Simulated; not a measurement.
# SiH4, a composed functional: a self-consistent calculation at fixed positions

Program: an electronic-structure code (development build), plane waves with its own PAW datasets. The system is an isolated atom, molecule or cluster in a periodic box.

## Input

Lengths are in Å, energies in eV and positions fractional. Keys for the starting density, mixing and convergence are left out.

```yaml
crystal:
  lattice:
    - [13.079761, 0.0, 0.0]
    - [0.0, 13.207034, 0.0]
    - [0.0, 0.0, 12.981684]
  atoms:
    - { symbol: Si, position: [0.47510951, 0.51135051, 0.477888286] }
    - { symbol: H, position: [0.581938504, 0.522614177, 0.453310445] }
    - { symbol: H, position: [0.418061496, 0.585967268, 0.421219954] }
    - { symbol: H, position: [0.456757074, 0.519379799, 0.578780046] }
    - { symbol: H, position: [0.445339827, 0.414032732, 0.433400074] }
kpoints:
  mp_grid: { grid: [1, 1, 1], shift: [0.0, 0.0, 0.0] }
magnetization:
  spin_polarized: false
scf:
  occupations: { method: fermi_dirac }
  lower_state_search: "off"
hamiltonian:
  pseudopotentials: { kind: paw }
  xc: { exchange: r2scan, correlation: pbe }
basis:
  ecutwfc: 500
```

## Result

- Free energy: -703.0588 eV per cell, -140.6118 eV per atom (its zero depends on the PAW datasets)
- Energy extrapolated to zero smearing: -703.0588 eV per cell
- Valence electrons: 8
- k-points at the start of the run: 1
- Spin: not polarised

Electrons near each atom are the smooth valence density's integral over a sphere (radii in Å: Si 1.40, H 0.66). The spheres may overlap, only waves up to 11 Å⁻¹ are summed, and the values aren't ionic charges.

| Atom | Electrons |
|---|---|
| Si 1 | 4.30 |
| H 2 | 0.76 |
| H 3 | 0.76 |
| H 4 | 0.83 |
| H 5 | 0.75 |

Long-wave Fourier components of the smooth valence density, as its integral over the cell times exp(-iG·r), in electrons:

| h k l | d, Å | Re | Im |
|---|---|---|---|
| 0 1 0 | 13.207 | -7.35 | 0.52 |
| 1 0 0 | 13.080 | -7.26 | -1.18 |
| 0 0 1 | 12.982 | -7.25 | -1.23 |
| 1 1 0 | 9.293 | 6.76 | 0.57 |
| 1 -1 0 | 9.293 | 6.60 | 1.45 |
| 0 1 1 | 9.258 | 6.73 | 0.59 |
| 0 1 -1 | 9.258 | 6.62 | -1.51 |
| 1 0 1 | 9.214 | 6.41 | 2.09 |
| 1 0 -1 | 9.214 | 6.77 | -0.05 |
| 1 1 1 | 7.557 | -6.03 | -1.42 |
| 1 1 -1 | 7.557 | -6.22 | 0.44 |
| 1 -1 1 | 7.557 | -5.86 | -2.15 |
| 1 -1 -1 | 7.557 | -6.16 | -0.36 |
| 0 2 0 | 6.604 | 5.69 | -0.93 |

This state isn't known to be the ground state.
